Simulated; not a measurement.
# Bi2MnGeTe4, a composed functional: a self-consistent calculation at fixed positions

Program: an electronic-structure code (development build), plane waves with its own PAW datasets. The cell is a known structure type with other elements put in, at an estimated volume. It was generated, and needn't be a real material.

## Input

Lengths are in Å, energies in eV and positions fractional. Keys for the starting density, mixing and convergence are left out.

```yaml
crystal:
  lattice:
    - [-4.201718, 4.201718, 3.534191]
    - [4.201718, -4.201718, 3.534191]
    - [4.201718, 4.201718, -3.534191]
  atoms:
    - { symbol: Bi, position: [0.5, 0.0, 0.5] }
    - { symbol: Bi, position: [0.0, 0.5, 0.5] }
    - { symbol: Mn, position: [0.5, 0.5, 0.0] }
    - { symbol: Ge, position: [0.0, 0.0, 0.0] }
    - { symbol: Te, position: [0.4262, 0.4262, 0.3588] }
    - { symbol: Te, position: [0.5738, 0.9326, 0.0] }
    - { symbol: Te, position: [0.0674, 0.0674, 0.6412] }
    - { symbol: Te, position: [0.9326, 0.5738, 0.0] }
kpoints:
  mp_grid: { grid: [4, 4, 3], shift: [0.5, 0.5, 0.5] }
magnetization:
  spin_polarized: false
scf:
  occupations: { method: fermi_dirac }
  lower_state_search: "off"
hamiltonian:
  pseudopotentials: { kind: paw }
  xc: { exchange: r2scan, correlation: pbesol }
basis:
  ecutwfc: 500
```

## Result

- Free energy: -61081.5453 eV per cell, -7635.1932 eV per atom (its zero depends on the PAW datasets)
- Energy extrapolated to zero smearing: -61081.4137 eV per cell
- Valence electrons: 123
- k-points at the start of the run: 16
- Spin: not polarised

Electrons near each atom are the smooth valence density's integral over a sphere (radii in Å: Bi 1.40, Mn 1.40, Ge 1.40, Te 1.40). The spheres may overlap, only waves up to 11 Å⁻¹ are summed, and the values aren't ionic charges.

| Atom | Electrons |
|---|---|
| Bi 1 | 12.61 |
| Bi 2 | 12.61 |
| Mn 3 | 14.02 |
| Ge 4 | 12.71 |
| Te 5 | 14.05 |
| Te 6 | 14.05 |
| Te 7 | 14.05 |
| Te 8 | 14.05 |

Long-wave Fourier components of the smooth valence density, as its integral over the cell times exp(-iG·r), in electrons:

| h k l | d, Å | Re | Im |
|---|---|---|---|
| 1 -1 0 | 5.942 | 11.2 | 0.00 |
| 0 0 1 | 5.942 | 11.2 | 0.00 |
| 0 1 0 | 5.409 | -0.59 | 0.00 |
| 0 1 -1 | 5.409 | -0.58 | 0.00 |
| 1 0 0 | 5.409 | -0.59 | 0.00 |
| 1 0 -1 | 5.409 | -0.58 | 0.00 |
| 1 -1 1 | 4.202 | 14.3 | 0.00 |
| 1 -1 -1 | 4.202 | 14.3 | 0.00 |
| 1 1 -1 | 3.534 | -2.69 | 0.00 |
| 2 -1 0 | 3.318 | -1.06 | -28.5 |
| 2 -1 -1 | 3.318 | -1.06 | -28.5 |
| 0 1 1 | 3.318 | -1.06 | 28.5 |
| 0 1 -2 | 3.318 | -1.06 | 28.5 |
| 1 0 1 | 3.318 | -1.06 | 28.5 |

This state isn't known to be the ground state.
